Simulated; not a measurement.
# LaO3Ti, PBE: a self-consistent calculation at fixed positions

Program: an electronic-structure code (development build), plane waves with its own PAW datasets. The system is an isolated atom, molecule or cluster in a periodic box.

## Input

Lengths are in Å, energies in eV and positions fractional. Keys for the starting density, mixing and convergence are left out.

```yaml
crystal:
  lattice:
    - [14.437317, 0.0, 0.0]
    - [0.0, 12.443354, 0.0]
    - [0.0, 0.0, 10.481988]
  atoms:
    - { symbol: La, position: [0.455993249, 0.418456129, 0.566016314] }
    - { symbol: O, position: [0.315087068, 0.36557762, 0.536584221] }
    - { symbol: O, position: [0.582660221, 0.450993039, 0.433983686] }
    - { symbol: Ti, position: [0.577975471, 0.60255918, 0.446057892], spin: 1 }
    - { symbol: O, position: [0.684912932, 0.63442238, 0.476586652] }
kpoints:
  mp_grid: { grid: [1, 1, 1], shift: [0.0, 0.0, 0.0] }
magnetization:
  spin_polarized: true
scf:
  occupations: { method: fermi_dirac }
hamiltonian:
  pseudopotentials: { kind: paw }
  xc: pbe
basis:
  ecutwfc: 420
```

## Result

- Free energy: -10450.6494 eV per cell, -2090.1299 eV per atom (its zero depends on the PAW datasets)
- Energy extrapolated to zero smearing: -10450.6355 eV per cell
- Valence electrons: 41
- k-points at the start of the run: 1
- Spin: collinear
- Total spin moment of the cell: about 1.0 μB

Electrons near each atom are the smooth valence density's integral over a sphere (radii in Å: La 1.40, O 0.95, Ti 1.40). The spheres may overlap, only waves up to 11 Å⁻¹ are summed, and the values aren't ionic charges. The spin moments are the program's own, from other spheres that don't overlap.

| Atom | Electrons | Spin moment, μB |
|---|---|---|
| La 1 | 8.37 | 0.03 |
| O 2 | 5.47 | 0.01 |
| O 3 | 5.59 | -0.03 |
| Ti 4 | 11.98 | 0.20 |
| O 5 | 5.66 | -0.04 |

Long-wave Fourier components of the smooth valence density, as its integral over the cell times exp(-iG·r), in electrons:

| h k l | d, Å | Re | Im |
|---|---|---|---|
| 1 0 0 | 14.437 | -29.6 | 5.50 |
| 0 1 0 | 12.443 | -31.7 | -0.14 |
| 0 0 1 | 10.482 | -37.0 | -1.80 |
| 1 1 0 | 9.426 | 11.8 | -4.44 |
| 1 -1 0 | 9.426 | 35.7 | -4.98 |
| 1 0 1 | 8.482 | 32.4 | -3.60 |
| 1 0 -1 | 8.482 | 20.5 | -6.74 |
| 0 1 1 | 8.017 | 33.1 | 1.46 |
| 0 1 -1 | 8.017 | 23.9 | -1.95 |
| 2 0 0 | 7.219 | 7.53 | -9.23 |
| 1 1 1 | 7.009 | -17.9 | 2.73 |
| 1 1 -1 | 7.009 | -2.11 | 6.15 |
| 1 -1 1 | 7.009 | -33.6 | 3.18 |
| 1 -1 -1 | 7.009 | -30.9 | 5.50 |

This state isn't known to be the ground state.
